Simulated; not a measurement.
# Sc2Ca4, PBE: a self-consistent calculation at fixed positions

Program: an electronic-structure code (development build), plane waves with its own PAW datasets. The cell is a known structure type with other elements put in, at an estimated volume. It was generated, and needn't be a real material.

## Input

Lengths are in Å, energies in eV and positions fractional. Keys for the starting density, mixing and convergence are left out.

```yaml
crystal:
  lattice:
    - [0.0, 4.345891, 4.345891]
    - [4.345891, 0.0, 4.345891]
    - [4.345891, 4.345891, 0.0]
  atoms:
    - { symbol: Sc, position: [0.0, 0.0, 0.0] }
    - { symbol: Sc, position: [0.25, 0.25, 0.25] }
    - { symbol: Ca, position: [0.625, 0.625, 0.625] }
    - { symbol: Ca, position: [0.125, 0.625, 0.625] }
    - { symbol: Ca, position: [0.625, 0.625, 0.125] }
    - { symbol: Ca, position: [0.625, 0.125, 0.625] }
kpoints:
  mp_grid: { grid: [4, 4, 4], shift: [0.0, 0.0, 0.0] }
magnetization:
  spin_polarized: false
scf:
  occupations: { method: fermi_dirac }
  lower_state_search: "off"
hamiltonian:
  pseudopotentials: { kind: paw }
  xc: pbe
basis:
  ecutwfc: 420
```

## Result

- Free energy: -11535.0070 eV per cell, -1922.5012 eV per atom (its zero depends on the PAW datasets)
- Energy extrapolated to zero smearing: -11534.7967 eV per cell
- Valence electrons: 62
- k-points at the start of the run: 8
- Spin: not polarised

Electrons near each atom are the smooth valence density's integral over a sphere (radii in Å: Sc 1.40, Ca 1.40). The spheres may overlap, only waves up to 11 Å⁻¹ are summed, and the values aren't ionic charges.

| Atom | Electrons |
|---|---|
| Sc 1 | 9.30 |
| Sc 2 | 9.30 |
| Ca 3 | 8.67 |
| Ca 4 | 8.67 |
| Ca 5 | 8.67 |
| Ca 6 | 8.67 |

Long-wave Fourier components of the smooth valence density, as its integral over the cell times exp(-iG·r), in electrons:

| h k l | d, Å | Re | Im |
|---|---|---|---|
| 0 0 1 | 5.018 | -2.30 | 2.30 |
| 0 1 0 | 5.018 | -2.30 | 2.30 |
| 1 0 0 | 5.018 | -2.30 | 2.30 |
| 1 1 1 | 5.018 | -2.30 | -2.30 |
| 0 1 -1 | 3.073 | 12.7 | 0.00 |
| 1 0 -1 | 3.073 | 12.7 | 0.00 |
| 1 1 2 | 3.073 | 12.7 | 0.00 |
| 1 2 1 | 3.073 | 12.7 | 0.00 |
| 1 -1 0 | 3.073 | 12.7 | 0.00 |
| 2 1 1 | 3.073 | 12.7 | 0.00 |
| 0 1 2 | 2.621 | 12.5 | 12.5 |
| 0 2 1 | 2.621 | 12.5 | 12.5 |
| 1 0 2 | 2.621 | 12.5 | 12.5 |
| 1 2 2 | 2.621 | 12.5 | -12.5 |

This state isn't known to be the ground state.
